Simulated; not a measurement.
# V2F10Ca2, a composed functional: a self-consistent calculation at fixed positions

Program: an electronic-structure code (development build), plane waves with its own PAW datasets. The cell is a known structure type with other elements put in, at an estimated volume. It was generated, and needn't be a real material.

## Input

Lengths are in Å, energies in eV and positions fractional. Keys for the starting density, mixing and convergence are left out.

```yaml
crystal:
  lattice:
    - [4.48270968, 3.22177579, 0.0]
    - [4.48270968, -3.22177579, 0.0]
    - [3.27007279, 0.0, -6.74944186]
  atoms:
    - { symbol: V, position: [0.0, 0.0, 0.0] }
    - { symbol: V, position: [0.0, 0.0, 0.5] }
    - { symbol: F, position: [0.7497, 0.7957, 0.1174] }
    - { symbol: F, position: [0.2043, 0.2503, 0.3826] }
    - { symbol: F, position: [0.2503, 0.2043, 0.8826] }
    - { symbol: F, position: [0.7957, 0.7497, 0.6174] }
    - { symbol: Ca, position: [0.5426, 0.4574, 0.75] }
    - { symbol: Ca, position: [0.4574, 0.5426, 0.25] }
    - { symbol: F, position: [0.7163, 0.3031, 0.0291] }
    - { symbol: F, position: [0.6969, 0.2837, 0.4709] }
    - { symbol: F, position: [0.2837, 0.6969, 0.9709] }
    - { symbol: F, position: [0.3031, 0.7163, 0.5291] }
    - { symbol: F, position: [0.9279, 0.0721, 0.75] }
    - { symbol: F, position: [0.0721, 0.9279, 0.25] }
kpoints:
  mp_grid: { grid: [4, 4, 3], shift: [0.5, 0.5, 0.5] }
magnetization:
  spin_polarized: false
scf:
  occupations: { method: fermi_dirac }
  lower_state_search: "off"
hamiltonian:
  pseudopotentials: { kind: paw }
  xc: { exchange: rpbe, correlation: lyp }
basis:
  ecutwfc: 420
```

## Result

- Free energy: -17612.1406 eV per cell, -1258.0100 eV per atom (its zero depends on the PAW datasets)
- Energy extrapolated to zero smearing: -17611.8629 eV per cell
- Valence electrons: 116
- k-points at the start of the run: 16
- Spin: not polarised

Electrons near each atom are the smooth valence density's integral over a sphere (radii in Å: V 1.40, F 0.96, Ca 1.40). The spheres may overlap, only waves up to 11 Å⁻¹ are summed, and the values aren't ionic charges.

| Atom | Electrons |
|---|---|
| V 1 | 13.45 |
| V 2 | 13.45 |
| F 3 | 6.77 |
| F 4 | 6.77 |
| F 5 | 6.77 |
| F 6 | 6.77 |
| Ca 7 | 8.55 |
| Ca 8 | 8.55 |
| F 9 | 6.77 |
| F 10 | 6.77 |
| F 11 | 6.77 |
| F 12 | 6.77 |
| F 13 | 6.79 |
| F 14 | 6.79 |

Long-wave Fourier components of the smooth valence density, as its integral over the cell times exp(-iG·r), in electrons:

| h k l | d, Å | Re | Im |
|---|---|---|---|
| 0 1 0 | 5.035 | 14.7 | 0.00 |
| 1 0 0 | 5.035 | 14.7 | 0.00 |
| 0 1 1 | 4.694 | 5.86 | 0.00 |
| 1 0 1 | 4.694 | -5.86 | 0.00 |
| 1 1 0 | 4.034 | 46.1 | 0.00 |
| 0 1 -1 | 3.594 | -2.96 | 0.00 |
| 1 0 -1 | 3.594 | 2.96 | 0.00 |
| 1 1 2 | 3.426 | 18.9 | 0.00 |
| 0 0 2 | 3.375 | 17.8 | 0.00 |
| 0 1 2 | 3.241 | 35.5 | 0.00 |
| 1 0 2 | 3.241 | 35.5 | 0.00 |
| 1 -1 0 | 3.222 | 36.8 | 0.00 |
| 1 -1 1 | 2.908 | -0.79 | 0.00 |
| 1 -1 -1 | 2.908 | 0.79 | 0.00 |

This state isn't known to be the ground state.
